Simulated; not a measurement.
# Er2Si2La, PBE: a self-consistent calculation at fixed positions

Program: an electronic-structure code (development build), plane waves with its own PAW datasets. The cell is a known structure type with other elements put in, then strained and with its atoms displaced. It was generated, and needn't be a real material.

## Input

Lengths are in Å, energies in eV and positions fractional. Keys for the starting density, mixing and convergence are left out.

```yaml
crystal:
  lattice:
    - [-0.030234, 4.510511, -0.083758]
    - [4.270341, -0.030234, 0.052454]
    - [2.052407, 2.348154, -5.828206]
  atoms:
    - { symbol: Er, position: [0.749614, 0.23041, 0.512206] }
    - { symbol: Er, position: [0.259654, 0.715228, 0.520817] }
    - { symbol: Si, position: [0.355261, 0.39075, 0.258285] }
    - { symbol: Si, position: [0.58396, 0.561341, 0.797199] }
    - { symbol: La, position: [0.997966, 0.999766, 0.02106] }
kpoints:
  mp_grid: { grid: [4, 5, 3], shift: [0.5, 0.5, 0.5] }
magnetization:
  spin_polarized: true
scf:
  occupations: { method: fermi_dirac }
hamiltonian:
  pseudopotentials: { kind: paw }
  xc: pbe
basis:
  ecutwfc: 420
```

## Result

- Free energy: -31697.3045 eV per cell, -6339.4609 eV per atom (its zero depends on the PAW datasets)
- Energy extrapolated to zero smearing: -31697.1739 eV per cell
- Valence electrons: 63
- k-points at the start of the run: 30
- Spin: collinear
- Total spin moment of the cell: about 5.2 μB

Electrons near each atom are the smooth valence density's integral over a sphere (radii in Å: Er 1.40, Si 1.40, La 1.40). The spheres may overlap, only waves up to 11 Å⁻¹ are summed, and the values aren't ionic charges. The spin moments are the program's own, from other spheres that don't overlap.

| Atom | Electrons | Spin moment, μB |
|---|---|---|
| Er 1 | 20.29 | 2.58 |
| Er 2 | 20.31 | 2.57 |
| Si 3 | 3.61 | 0.00 |
| Si 4 | 3.50 | 0.01 |
| La 5 | 8.21 | 0.00 |

Long-wave Fourier components of the smooth valence density, as its integral over the cell times exp(-iG·r), in electrons:

| h k l | d, Å | Re | Im |
|---|---|---|---|
| 0 0 1 | 5.808 | -29.6 | 2.80 |
| 1 0 1 | 4.256 | 4.99 | -1.11 |
| 1 0 0 | 4.151 | 1.92 | -0.55 |
| 0 1 0 | 4.038 | 0.85 | -0.81 |
| 0 1 1 | 3.977 | 4.20 | -0.66 |
| 1 -1 0 | 3.120 | -22.3 | 6.04 |
| 1 1 1 | 3.080 | -23.0 | -1.21 |
| 1 0 2 | 2.992 | 2.81 | -0.56 |
| 0 0 2 | 2.904 | 29.3 | -6.05 |
| 0 1 -1 | 2.902 | 6.61 | 1.34 |
| 1 0 -1 | 2.885 | 4.91 | 1.04 |
| 0 1 2 | 2.835 | 5.06 | -1.25 |
| 1 -1 1 | 2.799 | 30.1 | -8.71 |
| 1 1 2 | 2.730 | 30.0 | -2.61 |

This state isn't known to be the ground state. An open f shell has many self-consistent states, and a run often ends in a higher one.
